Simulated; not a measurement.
# SnAu2Se4Cd, HSE06: a self-consistent calculation at fixed positions

Program: an electronic-structure code (development build), plane waves with its own PAW datasets. The cell is a known structure type with other elements put in, at an estimated volume. It was generated, and needn't be a real material.

## Input

Lengths are in Å, energies in eV and positions fractional. Keys for the starting density, mixing and convergence are left out.

```yaml
crystal:
  lattice:
    - [0.0, 5.942028, 0.0]
    - [5.942028, 0.0, 0.0]
    - [2.971014, 2.971014, -5.713008]
  atoms:
    - { symbol: Sn, position: [0.5, 0.5, 0.0] }
    - { symbol: Au, position: [0.25, 0.75, 0.5] }
    - { symbol: Au, position: [0.75, 0.25, 0.5] }
    - { symbol: Se, position: [0.4042, 0.4042, 0.7326] }
    - { symbol: Se, position: [0.5958, 0.1368, 0.2674] }
    - { symbol: Se, position: [0.8632, 0.8632, 0.7326] }
    - { symbol: Se, position: [0.1368, 0.5958, 0.2674] }
    - { symbol: Cd, position: [0.0, 0.0, 0.0] }
kpoints:
  mp_grid: { grid: [2, 2, 2], shift: [0, 0, 0] }
magnetization:
  spin_polarized: false
scf:
  occupations: { method: fermi_dirac }
hamiltonian:
  pseudopotentials: { kind: paw }
  xc: hse06
basis:
  ecutwfc: 420
```

## Result

The hybrid ran on the mesh above. Its free energy and density were then corrected to a 4×4×3 mesh, by adding the change that a PBE run showed between the two meshes.

- Free energy: -62474.5088 eV per cell, -7809.3136 eV per atom (its zero depends on the PAW datasets)
- Valence electrons: 136
- k-points at the start of the run: 4
- Spin: not polarised

Electrons near each atom are the smooth valence density's integral over a sphere (radii in Å: Sn 1.40, Au 1.40, Se 1.40, Cd 1.40). The spheres may overlap, only waves up to 11 Å⁻¹ are summed, and the values aren't ionic charges.

| Atom | Electrons |
|---|---|
| Sn 1 | 12.48 |
| Au 2 | 18.07 |
| Au 3 | 18.07 |
| Se 4 | 15.24 |
| Se 5 | 15.24 |
| Se 6 | 15.24 |
| Se 7 | 15.24 |
| Cd 8 | 18.62 |

Long-wave Fourier components of the smooth valence density, as its integral over the cell times exp(-iG·r), in electrons:

| h k l | d, Å | Re | Im |
|---|---|---|---|
| 0 0 1 | 5.713 | -9.92 | 0.00 |
| 0 1 0 | 5.272 | 1.18 | 0.00 |
| 0 1 1 | 5.272 | 1.18 | 0.00 |
| 1 0 0 | 5.272 | 1.18 | 0.00 |
| 1 0 1 | 5.272 | 1.18 | 0.00 |
| 1 1 1 | 4.202 | -2.49 | 0.00 |
| 1 -1 0 | 4.202 | -2.49 | 0.00 |
| 1 1 0 | 3.385 | 49.1 | 45.7 |
| 1 1 2 | 3.385 | 49.1 | -45.7 |
| 1 -1 1 | 3.385 | 49.1 | 45.7 |
| 1 -1 -1 | 3.385 | 49.1 | -45.7 |
| 0 1 2 | 3.207 | 10.3 | 0.00 |
| 0 1 -1 | 3.207 | 10.3 | 0.00 |
| 1 0 2 | 3.207 | 10.3 | 0.00 |

This state isn't known to be the ground state.
